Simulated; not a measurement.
# Li2Yb2S4, PBE +U: a self-consistent calculation at fixed positions

Program: an electronic-structure code (development build), plane waves with its own PAW datasets. The cell is a known structure type with other elements put in, at an estimated volume. It was generated, and needn't be a real material.

## Input

Lengths are in Å, energies in eV and positions fractional. Keys for the starting density, mixing and convergence are left out.

```yaml
crystal:
  lattice:
    - [3.82390675, 0.0, 0.0]
    - [-1.91195388, 3.31160514, 0.0]
    - [-3.82390776, 2.20773001, 12.65202596]
  atoms:
    - { symbol: Li, position: [0.0, 0.0, 0.0] }
    - { symbol: Li, position: [0.0, 0.0, 0.5] }
    - { symbol: Yb, position: [0.5, 0.5, 0.25] }
    - { symbol: Yb, position: [0.5, 0.5, 0.75] }
    - { symbol: S, position: [0.24472, 0.75528, 0.36708] }
    - { symbol: S, position: [0.24472, 0.75528, 0.86708] }
    - { symbol: S, position: [0.75528, 0.24472, 0.13292] }
    - { symbol: S, position: [0.75528, 0.24472, 0.63292] }
kpoints:
  mp_grid: { grid: [6, 6, 2], shift: [0.0, 0.0, 0.0] }
magnetization:
  spin_polarized: true
scf:
  occupations: { method: fermi_dirac, width: 0.0189 }
hamiltonian:
  pseudopotentials: { kind: paw }
  xc: pbe
  hubbard: { projectors: atomic, sites: [{ species: Yb, l: f, u_eff: 6.75 }] }
basis:
  ecutwfc: 420
```

## Result

- Free energy: -31618.6206 eV per cell, -3952.3276 eV per atom (its zero depends on the PAW datasets)
- Energy extrapolated to zero smearing: -31618.6206 eV per cell
- Valence electrons: 78
- k-points at the start of the run: 40 (the crystal's symmetry wasn't imposed)
- Spin: collinear
- Total spin moment of the cell: about 0.0 μB

Electrons near each atom are the smooth valence density's integral over a sphere (radii in Å: Li 1.40, Yb 1.40, S 1.32). The spheres may overlap, only waves up to 11 Å⁻¹ are summed, and the values aren't ionic charges. The spin moments are the program's own, from other spheres that don't overlap.

| Atom | Electrons | Spin moment, μB |
|---|---|---|
| Li 1 | 2.46 | 0.00 |
| Li 2 | 2.46 | 0.00 |
| Yb 3 | 21.97 | -0.96 |
| Yb 4 | 21.97 | 0.96 |
| S 5 | 5.45 | -0.01 |
| S 6 | 5.45 | 0.01 |
| S 7 | 5.45 | -0.01 |
| S 8 | 5.45 | 0.01 |

Long-wave Fourier components of the smooth valence density, as its integral over the cell times exp(-iG·r), in electrons:

| h k l | d, Å | Re | Im |
|---|---|---|---|
| 0 0 2 | 6.326 | -39.9 | 0.00 |
| 0 1 0 | 3.262 | -29.8 | 0.00 |
| 1 -1 -2 | 3.262 | -29.8 | 0.00 |
| 1 0 0 | 3.262 | -29.8 | 0.00 |
| 0 0 4 | 3.163 | 25.8 | 0.00 |
| 0 1 2 | 3.127 | 25.4 | 0.00 |
| 1 -1 0 | 3.127 | 25.4 | 0.00 |
| 1 0 -2 | 3.127 | 25.4 | 0.00 |
| 0 1 -2 | 2.716 | 42.7 | 0.00 |
| 1 -1 -4 | 2.716 | 42.7 | 0.00 |
| 1 0 2 | 2.716 | 42.7 | 0.00 |
| 0 1 4 | 2.495 | -24.0 | 0.00 |
| 1 -1 2 | 2.495 | -24.0 | 0.00 |
| 1 0 -4 | 2.495 | -24.0 | 0.00 |

This state isn't known to be the ground state.
